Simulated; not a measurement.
# AlOs, PBE +U with spin-orbit coupling: a self-consistent calculation at fixed positions

Program: an electronic-structure code (development build), plane waves with its own PAW datasets. The cell is a known structure type with other elements put in, then strained and with its atoms displaced. It was generated, and needn't be a real material.

## Input

Lengths are in Å, energies in eV and positions fractional. Keys for the starting density, mixing and convergence are left out.

```yaml
crystal:
  lattice:
    - [0.024073, 2.669196, 2.602978]
    - [2.65192, 0.024974, 2.602077]
    - [2.687744, 2.704119, -0.01085]
  atoms:
    - { symbol: Al, position: [0.929488, 0.112606, 0.952079] }
    - { symbol: Os, position: [0.204099, 0.221299, 0.292216], spin: 2, spin_axis: [0.70495, 0.70925, -0.00285] }
kpoints:
  mp_grid: { grid: [6, 6, 6], shift: [0.0, 0.0, 0.0] }
magnetization:
  noncollinear: true
  spin_orbit: true
scf:
  occupations: { method: fermi_dirac }
hamiltonian:
  pseudopotentials: { kind: paw_fr }
  xc: pbe
  hubbard:
    projectors: all-electron-ortho-atomic
    sites: [{ species: Os, l: d, u_eff: 2.07 }]
basis:
  ecutwfc: 420
```

## Result

- Free energy: -11945.2365 eV per cell, -5972.6183 eV per atom (its zero depends on the PAW datasets)
- Energy extrapolated to zero smearing: -11945.2138 eV per cell
- Valence electrons: 19
- k-points at the start of the run: 216
- Spin: spinor wavefunctions
- Total spin moment of the cell: about (0.6, 0.4, -0.4) μB

Electrons near each atom are the smooth valence density's integral over a sphere (radii in Å: Al 1.40, Os 1.40). The spheres may overlap, only waves up to 11 Å⁻¹ are summed, and the values aren't ionic charges. The spin moments are the program's own, under a smooth weight round each atom that overlaps its neighbours', so an atom can show some of a neighbour's spin and they needn't add up to the total.

| Atom | Electrons | Spin moment (x, y, z), μB |
|---|---|---|
| Al 1 | 3.40 | 0.04, 0.02, -0.03 |
| Os 2 | 15.13 | 0.42, 0.29, -0.31 |

Eigenvalues of the Hubbard occupation matrices (spin and orbital together):

- Os 2 5d: 0.27 0.68 0.71 0.77 0.79 0.81 0.85 0.86 0.88 0.90

Long-wave Fourier components of the smooth valence density, as its integral over the cell times exp(-iG·r), in electrons:

| h k l | d, Å | Re | Im |
|---|---|---|---|
| 0 0 1 | 3.087 | -1.92 | -8.84 |
| 1 1 1 | 3.070 | -1.30 | 9.20 |
| 1 0 0 | 3.034 | 3.13 | -8.62 |
| 0 1 0 | 3.032 | 2.12 | -9.55 |
| 1 0 1 | 2.674 | -7.85 | 0.05 |
| 0 1 1 | 2.657 | -7.66 | 0.57 |
| 1 1 0 | 2.608 | -6.73 | -3.62 |
| 1 1 2 | 1.906 | 4.35 | -0.34 |
| 0 1 -1 | 1.870 | 4.13 | 2.07 |
| 1 0 -1 | 1.865 | 3.50 | 2.25 |
| 1 -1 0 | 1.864 | 4.54 | 0.43 |
| 2 1 1 | 1.863 | 3.86 | 2.08 |
| 1 2 1 | 1.857 | 4.20 | 1.76 |
| 1 0 2 | 1.620 | 0.65 | 2.93 |

This state isn't known to be the ground state.
